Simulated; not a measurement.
# Se4Sn2, a composed functional: a self-consistent calculation at fixed positions

Program: an electronic-structure code (development build), plane waves with its own PAW datasets. The cell is a known structure type with other elements put in, at an estimated volume. It was generated, and needn't be a real material.

## Input

Lengths are in Å, energies in eV and positions fractional. Keys for the starting density, mixing and convergence are left out.

```yaml
crystal:
  lattice:
    - [5.15082, 0.0, 0.0]
    - [-2.57541, 4.460745, 0.0]
    - [0.0, 0.0, 6.309837]
  atoms:
    - { symbol: Se, position: [0.3333, 0.6667, 0.75] }
    - { symbol: Se, position: [0.6666, 0.3333, 0.25] }
    - { symbol: Sn, position: [0.3333, 0.6667, 0.25] }
    - { symbol: Sn, position: [0.6666, 0.3333, 0.75] }
    - { symbol: Se, position: [0.0, 0.0, 0.0] }
    - { symbol: Se, position: [0.0, 0.0, 0.5] }
kpoints:
  mp_grid: { grid: [2, 2, 2], shift: [0, 0, 0] }
magnetization:
  spin_polarized: false
scf:
  occupations: { method: fermi_dirac }
hamiltonian:
  pseudopotentials: { kind: paw }
  xc: { preset: r2scan0, exx: 0.163 }
basis:
  ecutwfc: 500
```

## Result

The hybrid ran on the mesh above. Its free energy and density were then corrected to a 4×4×3 mesh, by adding the change that an r2SCAN run showed between the two meshes.

- Free energy: -33986.1603 eV per cell, -5664.3600 eV per atom (its zero depends on the PAW datasets)
- Valence electrons: 92
- k-points at the start of the run: 6
- Spin: not polarised

Electrons near each atom are the smooth valence density's integral over a sphere (radii in Å: Se 1.40, Sn 1.40). The spheres may overlap, only waves up to 11 Å⁻¹ are summed, and the values aren't ionic charges.

| Atom | Electrons |
|---|---|
| Se 1 | 14.76 |
| Se 2 | 14.76 |
| Sn 3 | 11.90 |
| Sn 4 | 11.90 |
| Se 5 | 14.77 |
| Se 6 | 14.77 |

Long-wave Fourier components of the smooth valence density, as its integral over the cell times exp(-iG·r), in electrons:

| h k l | d, Å | Re | Im |
|---|---|---|---|
| 0 1 0 | 4.461 | 2.83 | 0.00 |
| 1 0 0 | 4.461 | 2.82 | -0.01 |
| 1 -1 0 | 4.461 | 2.82 | -0.01 |
| 0 1 1 | 3.643 | -4.84 | 0.00 |
| 0 1 -1 | 3.643 | 4.84 | 0.00 |
| 1 0 1 | 3.642 | 4.84 | 0.00 |
| 1 0 -1 | 3.642 | -4.84 | 0.00 |
| 1 -1 1 | 3.642 | -4.84 | 0.00 |
| 1 -1 -1 | 3.642 | 4.84 | 0.00 |
| 0 0 2 | 3.155 | -16.6 | 0.00 |
| 0 1 2 | 2.576 | 36.3 | 0.00 |
| 0 1 -2 | 2.576 | 36.3 | 0.00 |
| 1 0 2 | 2.576 | 36.3 | 0.01 |
| 1 0 -2 | 2.576 | 36.3 | 0.01 |

This state isn't known to be the ground state.
